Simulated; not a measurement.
# Si8Ca4Cu7, PBEsol: a self-consistent calculation at fixed positions

Program: an electronic-structure code (development build), plane waves with its own PAW datasets. The cell is a crystal's, with a point defect. It was generated, and needn't be a real material.

## Input

Lengths are in Å, energies in eV and positions fractional. Keys for the starting density, mixing and convergence are left out.

```yaml
crystal:
  lattice:
    - [2.058102, 6.033683, 4.988798]
    - [8.047486, 0.038756, 0.027737]
    - [2.004397, 2.043201, -5.005852]
  atoms:
    - { symbol: Si, position: [0.164141, 0.134156, 0.376131] }
    - { symbol: Si, position: [0.170197, 0.596368, 0.396091] }
    - { symbol: Si, position: [0.675836, 0.35285, 0.961659] }
    - { symbol: Si, position: [0.710491, 0.86175, 0.862024] }
    - { symbol: Si, position: [0.324978, 0.149847, 0.049808] }
    - { symbol: Si, position: [0.329848, 0.621981, 0.027136] }
    - { symbol: Si, position: [0.836674, 0.421074, 0.543568] }
    - { symbol: Si, position: [0.820357, 0.882446, 0.574511] }
    - { symbol: Ca, position: [0.021245, 0.948769, 0.967995] }
    - { symbol: Ca, position: [0.023017, 0.483412, 0.050444] }
    - { symbol: Ca, position: [0.505896, 0.291742, 0.525123] }
    - { symbol: Ca, position: [0.454991, 0.776758, 0.529743] }
    - { symbol: Cu, position: [0.397386, 0.398114, 0.943865] }
    - { symbol: Cu, position: [0.364113, 0.944587, 0.911458] }
    - { symbol: Cu, position: [0.876258, 0.195528, 0.359115] }
    - { symbol: Cu, position: [0.880642, 0.650062, 0.401752] }
    - { symbol: Cu, position: [0.11399, 0.364148, 0.600692] }
    - { symbol: Cu, position: [0.119761, 0.848636, 0.631957] }
    - { symbol: Cu, position: [0.620662, 0.561117, 0.128032] }
kpoints:
  mp_grid: { grid: [3, 3, 4], shift: [0.5, 0.0, 0.5] }
magnetization:
  spin_polarized: false
scf:
  occupations: { method: fermi_dirac }
  lower_state_search: "off"
hamiltonian:
  pseudopotentials: { kind: paw }
  xc: pbesol
basis:
  ecutwfc: 420
```

## Result

- Free energy: -58267.6581 eV per cell, -3066.7188 eV per atom (its zero depends on the PAW datasets)
- Energy extrapolated to zero smearing: -58267.5380 eV per cell
- Valence electrons: 205
- k-points at the start of the run: 18
- Spin: not polarised

Electrons near each atom are the smooth valence density's integral over a sphere (radii in Å: Si 1.40, Ca 1.40, Cu 1.40). The spheres may overlap, only waves up to 11 Å⁻¹ are summed, and the values aren't ionic charges.

| Atom | Electrons |
|---|---|
| Si 1 | 3.50 |
| Si 2 | 3.72 |
| Si 3 | 3.58 |
| Si 4 | 3.53 |
| Si 5 | 3.80 |
| Si 6 | 4.02 |
| Si 7 | 4.24 |
| Si 8 | 3.72 |
| Ca 9 | 8.66 |
| Ca 10 | 8.73 |
| Ca 11 | 8.55 |
| Ca 12 | 8.54 |
| Cu 13 | 19.29 |
| Cu 14 | 18.74 |
| Cu 15 | 18.90 |
| Cu 16 | 19.22 |
| Cu 17 | 19.21 |
| Cu 18 | 18.86 |
| Cu 19 | 18.92 |

Long-wave Fourier components of the smooth valence density, as its integral over the cell times exp(-iG·r), in electrons:

| h k l | d, Å | Re | Im |
|---|---|---|---|
| 1 0 0 | 7.455 | 14.7 | -15.5 |
| 0 1 0 | 7.071 | -22.5 | 2.48 |
| 1 1 0 | 6.363 | 6.15 | -16.1 |
| 0 1 1 | 5.358 | -8.11 | 22.6 |
| 0 0 1 | 5.159 | -7.41 | 3.83 |
| 1 0 -1 | 5.005 | -88.0 | -8.20 |
| 1 -1 -1 | 4.451 | 15.3 | -4.41 |
| 1 -1 0 | 4.416 | 9.31 | -17.0 |
| 1 1 1 | 4.257 | -4.98 | -7.42 |
| 2 1 0 | 3.910 | -0.84 | 12.2 |
| 1 1 -1 | 3.797 | 22.1 | -1.75 |
| 1 0 1 | 3.747 | -1.97 | -18.0 |
| 1 2 0 | 3.742 | 38.4 | -16.9 |
| 2 0 0 | 3.727 | 24.3 | 15.1 |

This state isn't known to be the ground state.
